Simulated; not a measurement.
# F2S2Nd2, HSE06: a self-consistent calculation at fixed positions

Program: an electronic-structure code (development build), plane waves with its own PAW datasets. The cell is a known structure type with other elements put in, at an estimated volume. It was generated, and needn't be a real material.

## Input

Lengths are in Å, energies in eV and positions fractional. Keys for the starting density, mixing and convergence are left out.

```yaml
crystal:
  lattice:
    - [3.9042395, 0.0, 0.0]
    - [0.0, 3.9042395, 0.0]
    - [0.0, 0.0, 7.07176784]
  atoms:
    - { symbol: F, position: [0.75, 0.25, 0.0] }
    - { symbol: F, position: [0.25, 0.75, 0.0] }
    - { symbol: S, position: [0.25, 0.25, 0.6448] }
    - { symbol: S, position: [0.75, 0.75, 0.3552] }
    - { symbol: Nd, position: [0.25, 0.25, 0.22861], spin: 3.0 }
    - { symbol: Nd, position: [0.75, 0.75, 0.77139], spin: 3.0 }
kpoints:
  mp_grid: { grid: [3, 3, 2], shift: [0, 0, 0] }
magnetization:
  spin_polarized: true
scf:
  occupations: { method: cold, width: 0.1429 }
hamiltonian:
  pseudopotentials: { kind: paw }
  xc: hse06
basis:
  ecutwfc: 420
```

## Result

The hybrid ran on the mesh above. Its free energy and density were then corrected to a 5×5×3 mesh, by adding the change that a PBE run showed between the two meshes.

- Free energy: -18102.7597 eV per cell, -3017.1266 eV per atom (its zero depends on the PAW datasets)
- Valence electrons: 54
- Spin: collinear
- Total spin moment of the cell: about 6.0 μB

Electrons near each atom are the smooth valence density's integral over a sphere (radii in Å: F 0.96, S 1.32, Nd 1.40). The spheres may overlap, only waves up to 11 Å⁻¹ are summed, and the values aren't ionic charges. The spin moments are the program's own, from other spheres that don't overlap.

| Atom | Electrons | Spin moment, μB |
|---|---|---|
| F 1 | 6.76 | 0.00 |
| F 2 | 6.76 | 0.00 |
| S 3 | 5.45 | -0.04 |
| S 4 | 5.45 | -0.04 |
| Nd 5 | 11.31 | 2.94 |
| Nd 6 | 11.31 | 2.94 |

Long-wave Fourier components of the smooth valence density, as its integral over the cell times exp(-iG·r), in electrons:

| h k l | d, Å | Re | Im |
|---|---|---|---|
| 0 0 1 | 7.072 | 10.1 | 0.00 |
| 0 0 2 | 3.536 | -4.89 | 0.00 |
| 0 1 1 | 3.418 | -9.61 | 0.00 |
| 0 1 -1 | 3.418 | 9.61 | 0.00 |
| 1 0 1 | 3.418 | -9.61 | 0.00 |
| 1 0 -1 | 3.418 | 9.61 | 0.00 |
| 1 1 0 | 2.761 | -5.70 | 0.00 |
| 1 -1 0 | 2.761 | 5.70 | 0.00 |
| 0 1 2 | 2.621 | -6.80 | 0.00 |
| 0 1 -2 | 2.621 | 6.80 | 0.00 |
| 1 0 2 | 2.621 | -6.80 | 0.00 |
| 1 0 -2 | 2.621 | 6.80 | 0.00 |
| 1 1 1 | 2.572 | 11.0 | 0.01 |
| 1 1 -1 | 2.572 | 11.0 | -0.01 |

This state isn't known to be the ground state. A hybrid can settle in a wrong state on a partly filled d or f shell, so these values are doubtful.
